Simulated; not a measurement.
# Rh2As, r2SCAN with spin-orbit coupling: a self-consistent calculation at fixed positions

Program: an electronic-structure code (development build), plane waves with its own PAW datasets. The cell is a known structure type with other elements put in, at an estimated volume. It was generated, and needn't be a real material.

## Input

Lengths are in Å, energies in eV and positions fractional. Keys for the starting density, mixing and convergence are left out.

```yaml
crystal:
  lattice:
    - [0.0, 2.805161, 2.805161]
    - [2.805161, 0.0, 2.805161]
    - [2.805161, 2.805161, 0.0]
  atoms:
    - { symbol: Rh, position: [0.25, 0.25, 0.25] }
    - { symbol: Rh, position: [0.75, 0.75, 0.75] }
    - { symbol: As, position: [0.0, 0.0, 0.0] }
kpoints:
  mp_grid: { grid: [6, 6, 6], shift: [0.0, 0.0, 0.0] }
magnetization:
  noncollinear: true
  spin_orbit: true
scf:
  occupations: { method: fermi_dirac }
hamiltonian:
  pseudopotentials: { kind: paw_fr }
  xc: r2scan
basis:
  ecutwfc: 500
```

## Result

- Free energy: -17679.9072 eV per cell, -5893.3024 eV per atom (its zero depends on the PAW datasets)
- Energy extrapolated to zero smearing: -17679.8892 eV per cell
- Valence electrons: 49
- k-points at the start of the run: 16
- Spin: spinor wavefunctions, with every site's spin moment under 0.01 μB

Electrons near each atom are the smooth valence density's integral over a sphere (radii in Å: Rh 1.40, As 1.40). The spheres may overlap, only waves up to 11 Å⁻¹ are summed, and the values aren't ionic charges.

| Atom | Electrons |
|---|---|
| Rh 1 | 16.62 |
| Rh 2 | 16.62 |
| As 3 | 14.93 |

Long-wave Fourier components of the smooth valence density, as its integral over the cell times exp(-iG·r), in electrons:

| h k l | d, Å | Re | Im |
|---|---|---|---|
| 0 0 1 | 3.239 | 10.5 | 0.00 |
| 0 1 0 | 3.239 | 10.5 | 0.00 |
| 1 0 0 | 3.239 | 10.5 | 0.00 |
| 1 1 1 | 3.239 | 10.5 | 0.00 |
| 0 1 1 | 2.805 | -10.6 | 0.00 |
| 1 0 1 | 2.805 | -10.6 | 0.00 |
| 1 1 0 | 2.805 | -10.6 | 0.00 |
| 0 1 -1 | 1.984 | 20.3 | 0.00 |
| 1 0 -1 | 1.984 | 20.3 | 0.00 |
| 1 1 2 | 1.984 | 20.3 | 0.00 |
| 1 2 1 | 1.984 | 20.3 | 0.00 |
| 1 -1 0 | 1.984 | 20.3 | 0.00 |
| 2 1 1 | 1.984 | 20.3 | 0.00 |
| 0 1 2 | 1.692 | 5.85 | 0.00 |

This state isn't known to be the ground state.
